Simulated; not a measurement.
# V2P2, PBE +U: a self-consistent calculation at fixed positions

Program: an electronic-structure code (development build), plane waves with its own PAW datasets. The cell is a known structure type with other elements put in, at an estimated volume. It was generated, and needn't be a real material.

## Input

Lengths are in Å, energies in eV and positions fractional. Keys for the starting density, mixing and convergence are left out.

```yaml
crystal:
  lattice:
    - [2.50526616, 2.50526616, 0.0]
    - [-2.50526616, 2.50526616, 0.0]
    - [0.0, 0.0, 5.01053233]
  atoms:
    - { symbol: V, position: [0.0, 0.0, 0.0], spin: 2.0 }
    - { symbol: V, position: [0.5, 0.5, 0.5], spin: 2.0 }
    - { symbol: P, position: [0.0, 0.0, 0.5] }
    - { symbol: P, position: [0.5, 0.5, 0.0] }
kpoints:
  mp_grid: { grid: [5, 5, 4], shift: [0.0, 0.0, 0.0] }
magnetization:
  spin_polarized: true
scf:
  occupations: { method: gaussian, width: 0.0312 }
hamiltonian:
  pseudopotentials: { kind: paw }
  xc: pbe
  hubbard:
    projectors: all-electron-ortho-atomic
    sites: [{ species: V, l: d, u_eff: 5.39 }]
basis:
  ecutwfc: 420
```

## Result

- Free energy: -7329.9158 eV per cell, -1832.4789 eV per atom (its zero depends on the PAW datasets)
- Energy extrapolated to zero smearing: -7329.9158 eV per cell
- Valence electrons: 36
- k-points at the start of the run: 51 (the crystal's symmetry wasn't imposed)
- Spin: collinear
- Total spin moment of the cell: about 4.1 μB

Electrons near each atom are the smooth valence density's integral over a sphere (radii in Å: V 1.40, P 1.39). The spheres may overlap, only waves up to 11 Å⁻¹ are summed, and the values aren't ionic charges. The spin moments are the program's own, from other spheres that don't overlap.

| Atom | Electrons | Spin moment, μB |
|---|---|---|
| V 1 | 12.14 | 2.12 |
| V 2 | 12.14 | 2.12 |
| P 3 | 4.84 | -0.27 |
| P 4 | 4.84 | -0.27 |

Long-wave Fourier components of the smooth valence density, as the integral over the cell of the density times exp(-iG·r), in electrons:

| h k l | d, Å | Re | Im |
|---|---|---|---|
| 0 1 1 | 2.893 | 12.8 | 0.00 |
| 0 1 -1 | 2.893 | 12.8 | 0.00 |
| 1 0 1 | 2.893 | 12.8 | 0.00 |
| 1 0 -1 | 2.893 | 12.8 | 0.00 |
| 0 0 2 | 2.505 | 16.7 | 0.00 |
| 1 1 0 | 2.505 | 16.6 | 0.00 |
| 1 -1 0 | 2.505 | 16.6 | 0.00 |
| 1 1 1 | 2.241 | 0.13 | 0.00 |
| 1 1 -1 | 2.241 | 0.13 | 0.00 |
| 1 -1 1 | 2.241 | -0.13 | 0.00 |
| 1 -1 -1 | 2.241 | -0.13 | 0.00 |
| 1 1 2 | 1.772 | 9.92 | 0.00 |
| 1 1 -2 | 1.772 | 9.92 | 0.00 |
| 1 -1 2 | 1.772 | 9.92 | 0.00 |

This state isn't known to be the ground state.
